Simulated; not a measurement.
# SeBi, r2SCAN: a self-consistent calculation at fixed positions

Program: an electronic-structure code (development build), plane waves with its own PAW datasets. The cell is a crystal's, with a point defect. It was generated, and needn't be a real material.

## Input

Lengths are in Å, energies in eV and positions fractional. Keys for the starting density, mixing and convergence are left out.

```yaml
crystal:
  lattice:
    - [3.541184, -0.044698, -0.051586]
    - [-0.044698, 3.606022, -0.014208]
    - [-0.051586, -0.014208, 3.562964]
  atoms:
    - { symbol: Se, position: [0.55262, 0.463054, 0.514164] }
    - { symbol: Bi, position: [0.006561, 0.982741, 0.992968] }
kpoints:
  mp_grid: { grid: [5, 5, 5], shift: [0.5, 0.0, 0.0] }
magnetization:
  spin_polarized: false
scf:
  occupations: { method: fermi_dirac }
  lower_state_search: "off"
hamiltonian:
  pseudopotentials: { kind: paw }
  xc: r2scan
basis:
  ecutwfc: 500
```

## Result

- Free energy: -17889.0778 eV per cell, -8944.5389 eV per atom (its zero depends on the PAW datasets)
- Energy extrapolated to zero smearing: -17889.0638 eV per cell
- Valence electrons: 31
- k-points at the start of the run: 63
- Spin: not polarised

Electrons near each atom are the smooth valence density's integral over a sphere (radii in Å: Se 1.40, Bi 1.40). The spheres may overlap, only waves up to 11 Å⁻¹ are summed, and the values aren't ionic charges.

| Atom | Electrons |
|---|---|
| Se 1 | 15.05 |
| Bi 2 | 12.74 |

Long-wave Fourier components of the smooth valence density, as its integral over the cell times exp(-iG·r), in electrons:

| h k l | d, Å | Re | Im |
|---|---|---|---|
| 0 1 0 | 3.605 | -2.54 | -1.78 |
| 0 0 1 | 3.562 | -2.79 | 1.48 |
| 1 0 0 | 3.539 | -2.18 | 3.51 |
| 1 -1 0 | 2.558 | 14.6 | -6.16 |
| 1 0 -1 | 2.548 | 15.8 | -2.87 |
| 0 1 -1 | 2.545 | 15.6 | 3.47 |
| 0 1 1 | 2.523 | 15.8 | 2.34 |
| 1 1 0 | 2.494 | 15.7 | -0.52 |
| 1 0 1 | 2.475 | 14.8 | -3.85 |
| 1 -1 -1 | 2.093 | -2.50 | 2.76 |
| 1 1 -1 | 2.069 | -3.31 | 0.18 |
| 1 -1 1 | 2.063 | -1.71 | 4.33 |
| 1 1 1 | 2.018 | -3.21 | 1.94 |
| 0 2 0 | 1.802 | 9.64 | 3.86 |

This state isn't known to be the ground state.
